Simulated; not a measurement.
# Li4Ir4B4, r2SCAN: a self-consistent calculation at fixed positions

Program: an electronic-structure code (development build), plane waves with its own PAW datasets. The cell is strained, with displaced atoms. It was generated, and needn't be a real material.

## Input

Lengths are in Å, energies in eV and positions fractional. Keys for the starting density, mixing and convergence are left out.

```yaml
crystal:
  lattice:
    - [0.007439, 4.466175, 3.023112]
    - [0.001319, -4.433344, 2.973974]
    - [5.165853, -0.012917, -2.99105]
  atoms:
    - { symbol: Li, position: [0.480812, 0.481699, 0.996256] }
    - { symbol: Li, position: [0.970099, 0.482596, 0.457032] }
    - { symbol: Li, position: [0.005144, 0.499459, 0.020403] }
    - { symbol: Li, position: [0.981265, 0.971576, 0.491405] }
    - { symbol: Ir, position: [0.535702, 0.262691, 0.518385] }
    - { symbol: Ir, position: [0.267269, 0.025623, 0.002526] }
    - { symbol: Ir, position: [0.481611, 0.730761, 0.497571] }
    - { symbol: Ir, position: [0.721103, 0.977372, 0.994484] }
    - { symbol: B, position: [0.186742, 0.313729, 0.26212] }
    - { symbol: B, position: [0.526595, 0.919905, 0.21961] }
    - { symbol: B, position: [0.77978, 0.71167, 0.755701] }
    - { symbol: B, position: [0.427949, 0.046033, 0.758674] }
kpoints:
  mp_grid: { grid: [4, 4, 4], shift: [0.5, 0.0, 0.0] }
magnetization:
  spin_polarized: false
scf:
  occupations: { method: fermi_dirac, width: 0.0617 }
  lower_state_search: "off"
hamiltonian:
  pseudopotentials: { kind: paw }
  xc: r2scan
basis:
  ecutwfc: 500
```

## Result

- Free energy: -49245.9436 eV per cell, -4103.8286 eV per atom (its zero depends on the PAW datasets)
- Energy extrapolated to zero smearing: -49245.9358 eV per cell
- Valence electrons: 92
- k-points at the start of the run: 32
- Spin: not polarised

Electrons near each atom are the smooth valence density's integral over a sphere (radii in Å: Li 1.40, Ir 1.40, B 1.15). The spheres may overlap, only waves up to 11 Å⁻¹ are summed, and the values aren't ionic charges.

| Atom | Electrons |
|---|---|
| Li 1 | 3.40 |
| Li 2 | 3.27 |
| Li 3 | 3.05 |
| Li 4 | 2.98 |
| Ir 5 | 16.49 |
| Ir 6 | 16.74 |
| Ir 7 | 16.76 |
| Ir 8 | 16.87 |
| B 9 | 3.32 |
| B 10 | 3.53 |
| B 11 | 3.71 |
| B 12 | 3.61 |

Long-wave Fourier components of the smooth valence density, as its integral over the cell times exp(-iG·r), in electrons:

| h k l | d, Å | Re | Im |
|---|---|---|---|
| 0 0 1 | 5.170 | 0.62 | 0.70 |
| 1 0 0 | 4.506 | -28.3 | 1.18 |
| 1 0 -1 | 4.495 | 20.8 | 0.33 |
| 0 1 0 | 4.466 | 21.4 | 0.07 |
| 0 1 -1 | 4.460 | 25.5 | -1.69 |
| 1 -1 0 | 4.450 | -1.46 | 0.42 |
| 1 -1 1 | 3.375 | 6.42 | 1.08 |
| 1 -1 -1 | 3.370 | -3.79 | -0.75 |
| 1 1 -1 | 2.998 | -9.60 | -0.34 |
| 1 0 1 | 2.842 | 9.51 | -3.72 |
| 1 0 -2 | 2.833 | -15.7 | -1.39 |
| 0 1 1 | 2.830 | 16.8 | 0.68 |
| 0 1 -2 | 2.826 | 13.9 | -0.09 |
| 1 1 0 | 2.597 | -4.56 | -0.40 |

This state isn't known to be the ground state.
